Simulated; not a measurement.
# Tb4Pt3Ga4, PBE: a self-consistent calculation at fixed positions

Program: an electronic-structure code (development build), plane waves with its own PAW datasets. The cell is a crystal's, with a point defect. It was generated, and needn't be a real material.

## Input

Lengths are in Å, energies in eV and positions fractional. Keys for the starting density, mixing and convergence are left out.

```yaml
crystal:
  lattice:
    - [6.875982, -0.009666, 0.066283]
    - [-0.006174, 4.297542, -0.008167]
    - [0.073347, -0.014149, 7.422149]
  atoms:
    - { symbol: Tb, position: [0.965212, 0.266318, 0.705791] }
    - { symbol: Tb, position: [0.529121, 0.769994, 0.194209] }
    - { symbol: Tb, position: [0.441863, 0.234203, 0.815977] }
    - { symbol: Tb, position: [0.013943, 0.738116, 0.296437] }
    - { symbol: Pt, position: [0.253454, 0.295978, 0.124671] }
    - { symbol: Pt, position: [0.702827, 0.225093, 0.374194] }
    - { symbol: Pt, position: [0.74743, 0.795173, 0.906] }
    - { symbol: Ga, position: [0.329216, 0.239898, 0.422781] }
    - { symbol: Ga, position: [0.17469, 0.752583, 0.889048] }
    - { symbol: Ga, position: [0.83102, 0.246987, 0.086438] }
    - { symbol: Ga, position: [0.661548, 0.700885, 0.600637] }
kpoints:
  mp_grid: { grid: [3, 4, 3], shift: [0.0, 0.5, 0.5] }
magnetization:
  spin_polarized: false
scf:
  occupations: { method: fermi_dirac }
  lower_state_search: "off"
hamiltonian:
  pseudopotentials: { kind: paw }
  xc: pbe
basis:
  ecutwfc: 420
```

## Result

- Free energy: -92463.5142 eV per cell, -8405.7740 eV per atom (its zero depends on the PAW datasets)
- Energy extrapolated to zero smearing: -92461.9519 eV per cell
- Valence electrons: 182
- k-points at the start of the run: 18
- Spin: not polarised

Electrons near each atom are the smooth valence density's integral over a sphere (radii in Å: Tb 1.40, Pt 1.40, Ga 1.40). The spheres may overlap, only waves up to 11 Å⁻¹ are summed, and the values aren't ionic charges.

| Atom | Electrons |
|---|---|
| Tb 1 | 16.95 |
| Tb 2 | 17.20 |
| Tb 3 | 17.05 |
| Tb 4 | 16.95 |
| Pt 5 | 17.24 |
| Pt 6 | 17.26 |
| Pt 7 | 17.24 |
| Ga 8 | 12.32 |
| Ga 9 | 12.09 |
| Ga 10 | 12.53 |
| Ga 11 | 12.23 |

Long-wave Fourier components of the smooth valence density, as its integral over the cell times exp(-iG·r), in electrons:

| h k l | d, Å | Re | Im |
|---|---|---|---|
| 0 0 1 | 7.421 | 16.2 | -11.5 |
| 1 0 0 | 6.875 | -5.23 | 14.2 |
| 1 0 1 | 5.093 | -3.15 | -4.78 |
| 1 0 -1 | 4.995 | 5.29 | -11.7 |
| 0 1 0 | 4.298 | 0.63 | -14.2 |
| 0 1 -1 | 3.725 | -0.81 | 9.40 |
| 0 1 1 | 3.713 | 6.73 | 10.1 |
| 0 0 2 | 3.711 | -22.1 | 13.1 |
| 1 -1 0 | 3.649 | 10.4 | 2.83 |
| 1 1 0 | 3.640 | -18.9 | 8.36 |
| 2 0 0 | 3.438 | -9.29 | 0.38 |
| 1 0 2 | 3.292 | -1.63 | 1.91 |
| 1 -1 1 | 3.292 | 0.98 | 16.8 |
| 1 1 1 | 3.277 | 5.72 | -1.22 |

This state isn't known to be the ground state.
